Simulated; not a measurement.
# Cu2GeZnIr4, a composed functional: a self-consistent calculation at fixed positions

Program: an electronic-structure code (development build), plane waves with its own PAW datasets. The cell is a known structure type with other elements put in, at an estimated volume. It was generated, and needn't be a real material.

## Input

Lengths are in Å, energies in eV and positions fractional. Keys for the starting density, mixing and convergence are left out.

```yaml
crystal:
  lattice:
    - [0.0, 4.950391, 0.0]
    - [4.950391, 0.0, 0.0]
    - [2.475196, 2.475196, -4.873106]
  atoms:
    - { symbol: Cu, position: [0.25, 0.75, 0.5] }
    - { symbol: Cu, position: [0.75, 0.25, 0.5] }
    - { symbol: Ge, position: [0.5, 0.5, 0.0] }
    - { symbol: Zn, position: [0.0, 0.0, 0.0] }
    - { symbol: Ir, position: [0.3794, 0.3794, 0.7526] }
    - { symbol: Ir, position: [0.6206, 0.132, 0.2474] }
    - { symbol: Ir, position: [0.868, 0.868, 0.7526] }
    - { symbol: Ir, position: [0.132, 0.6206, 0.2474] }
kpoints:
  mp_grid: { grid: [4, 4, 4], shift: [0.0, 0.0, 0.0] }
magnetization:
  spin_polarized: false
scf:
  occupations: { method: fermi_dirac }
  lower_state_search: "off"
hamiltonian:
  pseudopotentials: { kind: paw }
  xc: { exchange: { slater: 0.68, b88: 0.32 }, correlation: lyp }
basis:
  ecutwfc: 420
```

## Result

- Free energy: -67324.3992 eV per cell, -8415.5499 eV per atom (its zero depends on the PAW datasets)
- Energy extrapolated to zero smearing: -67324.2629 eV per cell
- Valence electrons: 132
- k-points at the start of the run: 13
- Spin: not polarised

Electrons near each atom are the smooth valence density's integral over a sphere (radii in Å: Cu 1.40, Ge 1.40, Zn 1.40, Ir 1.40). The spheres may overlap, only waves up to 11 Å⁻¹ are summed, and the values aren't ionic charges.

| Atom | Electrons |
|---|---|
| Cu 1 | 20.30 |
| Cu 2 | 20.30 |
| Ge 3 | 15.40 |
| Zn 4 | 13.11 |
| Ir 5 | 16.75 |
| Ir 6 | 16.75 |
| Ir 7 | 16.75 |
| Ir 8 | 16.75 |

Long-wave Fourier components of the smooth valence density, as its integral over the cell times exp(-iG·r), in electrons:

| h k l | d, Å | Re | Im |
|---|---|---|---|
| 0 0 1 | 4.873 | -10.8 | 0.00 |
| 0 1 0 | 4.414 | -2.92 | 0.00 |
| 0 1 1 | 4.414 | -2.92 | 0.00 |
| 1 0 0 | 4.414 | -2.92 | 0.00 |
| 1 0 1 | 4.414 | -2.92 | 0.00 |
| 1 1 1 | 3.501 | -11.1 | 0.00 |
| 1 -1 0 | 3.501 | -11.1 | 0.00 |
| 1 1 0 | 2.843 | 45.8 | 37.6 |
| 1 1 2 | 2.843 | 45.8 | -37.6 |
| 1 -1 1 | 2.843 | 45.8 | 37.6 |
| 1 -1 -1 | 2.843 | 45.8 | -37.6 |
| 0 1 2 | 2.716 | -0.26 | 0.00 |
| 0 1 -1 | 2.716 | -0.26 | 0.00 |
| 1 0 2 | 2.716 | -0.26 | 0.00 |

This state isn't known to be the ground state.
